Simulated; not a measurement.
# Ga4Ca4N4, r2SCAN: a self-consistent calculation at fixed positions

Program: an electronic-structure code (development build), plane waves with its own PAW datasets. The cell is a slab in vacuum. It was generated, and needn't be a real material.

## Input

Lengths are in Å, energies in eV and positions fractional. Keys for the starting density, mixing and convergence are left out.

```yaml
crystal:
  lattice:
    - [3.545249, 0.0, 0.0]
    - [0.154461, 3.647157, 0.0]
    - [0.0, 0.0, 30.55904571]
  atoms:
    - { symbol: Ga, position: [0.987059, 0.519228, 0.27815005] }
    - { symbol: Ga, position: [0.961912, 0.574146, 0.52134761] }
    - { symbol: Ga, position: [0.495107, 0.008122, 0.48187667] }
    - { symbol: Ga, position: [0.505636, 0.002445, 0.72184995] }
    - { symbol: Ca, position: [0.999781, 0.515609, 0.41940684] }
    - { symbol: Ca, position: [0.995855, 0.550759, 0.66127421] }
    - { symbol: Ca, position: [0.463504, 0.97723, 0.34359678] }
    - { symbol: Ca, position: [0.475724, 0.044703, 0.59017521] }
    - { symbol: "N", position: [0.954587, 0.518418, 0.33543655] }
    - { symbol: "N", position: [0.953648, 0.514485, 0.58373582] }
    - { symbol: "N", position: [0.483407, 0.038384, 0.41426515] }
    - { symbol: "N", position: [0.474681, 0.086185, 0.66469839] }
kpoints:
  mp_grid: { grid: [5, 5, 1], shift: [0.5, 0.5, 0.0] }
magnetization:
  spin_polarized: false
scf:
  occupations: { method: gaussian, width: 0.1482 }
  lower_state_search: "off"
hamiltonian:
  pseudopotentials: { kind: paw }
  xc: r2scan
efield:
  axis: 3
  dipole_correction: true
basis:
  ecutwfc: 500
```

## Result

- Free energy: -23994.1813 eV per cell, -1999.5151 eV per atom (its zero depends on the PAW datasets)
- Energy extrapolated to zero smearing: -23994.1673 eV per cell
- Valence electrons: 112
- k-points at the start of the run: 13
- Spin: not polarised

Electrons near each atom are the smooth valence density's integral over a sphere (radii in Å: Ga 1.40, Ca 1.40, N 1.02). The spheres may overlap, only waves up to 11 Å⁻¹ are summed, and the values aren't ionic charges.

| Atom | Electrons |
|---|---|
| Ga 1 | 12.35 |
| Ga 2 | 12.23 |
| Ga 3 | 12.08 |
| Ga 4 | 12.34 |
| Ca 5 | 8.59 |
| Ca 6 | 8.61 |
| Ca 7 | 8.69 |
| Ca 8 | 8.64 |
| N 9 | 4.92 |
| N 10 | 4.82 |
| N 11 | 4.78 |
| N 12 | 4.96 |

Long-wave Fourier components of the smooth valence density, as its integral over the cell times exp(-iG·r), in electrons:

| h k l | d, Å | Re | Im |
|---|---|---|---|
| 0 0 1 | 30.559 | -71.7 | 0.88 |
| 0 0 2 | 15.280 | 2.13 | -0.74 |
| 0 0 3 | 10.186 | 18.5 | -0.22 |
| 0 0 4 | 7.640 | 7.94 | 0.88 |
| 0 0 5 | 6.112 | -22.3 | -0.63 |
| 0 0 6 | 5.093 | 5.03 | 0.05 |
| 0 0 7 | 4.366 | 8.88 | -0.03 |
| 0 0 8 | 3.820 | 0.37 | 0.49 |
| 0 1 0 | 3.647 | 0.54 | 4.68 |
| 0 1 1 | 3.622 | 1.84 | 12.2 |
| 0 1 -1 | 3.622 | -3.07 | -19.0 |
| 0 1 2 | 3.547 | -0.83 | 0.00 |
| 0 1 -2 | 3.547 | 2.08 | 3.14 |
| 1 0 0 | 3.542 | -0.37 | 2.17 |

This state isn't known to be the ground state.
